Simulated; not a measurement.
# Bi4I4S4, r2SCAN: a self-consistent calculation at fixed positions

Program: an electronic-structure code (development build), plane waves with its own PAW datasets. The cell matches entry 1535800 of the Crystallography Open Database, at 1.048 times its volume per atom.

## Input

Lengths are in Å, energies in eV and positions fractional. Keys for the starting density, mixing and convergence are left out.

```yaml
crystal:
  lattice:
    - [8.593772, 0.0, 0.0]
    - [0.0, 10.310494, 0.0]
    - [0.0, 0.0, 4.205463]
  atoms:
    - { symbol: Bi, position: [0.13, 0.127, 0.25] }
    - { symbol: Bi, position: [0.87, 0.873, 0.75] }
    - { symbol: Bi, position: [0.63, 0.373, 0.25] }
    - { symbol: Bi, position: [0.37, 0.627, 0.75] }
    - { symbol: I, position: [0.48, 0.82, 0.25] }
    - { symbol: I, position: [0.52, 0.18, 0.75] }
    - { symbol: I, position: [0.98, 0.68, 0.25] }
    - { symbol: I, position: [0.02, 0.32, 0.75] }
    - { symbol: S, position: [0.825, 0.04, 0.25] }
    - { symbol: S, position: [0.175, 0.96, 0.75] }
    - { symbol: S, position: [0.325, 0.46, 0.25] }
    - { symbol: S, position: [0.675, 0.54, 0.75] }
kpoints:
  mp_grid: { grid: [2, 2, 4], shift: [0.0, 0.0, 0.5] }
magnetization:
  spin_polarized: false
scf:
  occupations: { method: fermi_dirac }
  lower_state_search: "off"
hamiltonian:
  pseudopotentials: { kind: paw }
  xc: r2scan
basis:
  ecutwfc: 500
```

## Result

- Free energy: -83384.3898 eV per cell, -6948.6991 eV per atom (its zero depends on the PAW datasets)
- Energy extrapolated to zero smearing: -83384.3897 eV per cell
- Valence electrons: 152
- k-points at the start of the run: 8
- Spin: not polarised

Electrons near each atom are the smooth valence density's integral over a sphere (radii in Å: Bi 1.40, I 1.40, S 1.32). The spheres may overlap, only waves up to 11 Å⁻¹ are summed, and the values aren't ionic charges.

| Atom | Electrons |
|---|---|
| Bi 1 | 12.62 |
| Bi 2 | 12.62 |
| Bi 3 | 12.62 |
| Bi 4 | 12.62 |
| I 5 | 15.11 |
| I 6 | 15.11 |
| I 7 | 15.11 |
| I 8 | 15.11 |
| S 9 | 5.23 |
| S 10 | 5.23 |
| S 11 | 5.23 |
| S 12 | 5.23 |

Long-wave Fourier components of the smooth valence density, as its integral over the cell times exp(-iG·r), in electrons:

| h k l | d, Å | Re | Im |
|---|---|---|---|
| 1 1 0 | 6.601 | 7.83 | 0.00 |
| 1 -1 0 | 6.601 | 7.83 | 0.00 |
| 0 2 0 | 5.155 | -20.8 | 0.00 |
| 1 2 0 | 4.421 | -18.7 | 0.00 |
| 1 -2 0 | 4.421 | 18.7 | 0.00 |
| 2 0 0 | 4.297 | 37.8 | 0.00 |
| 2 1 0 | 3.966 | -36.5 | 0.00 |
| 2 -1 0 | 3.966 | 36.5 | 0.00 |
| 0 1 1 | 3.894 | 12.6 | 0.00 |
| 0 1 -1 | 3.894 | -12.6 | 0.00 |
| 1 1 1 | 3.547 | -9.42 | 0.00 |
| 1 1 -1 | 3.547 | 9.42 | 0.00 |
| 1 -1 1 | 3.547 | -9.42 | 0.00 |
| 1 -1 -1 | 3.547 | 9.42 | 0.00 |

This state isn't known to be the ground state.
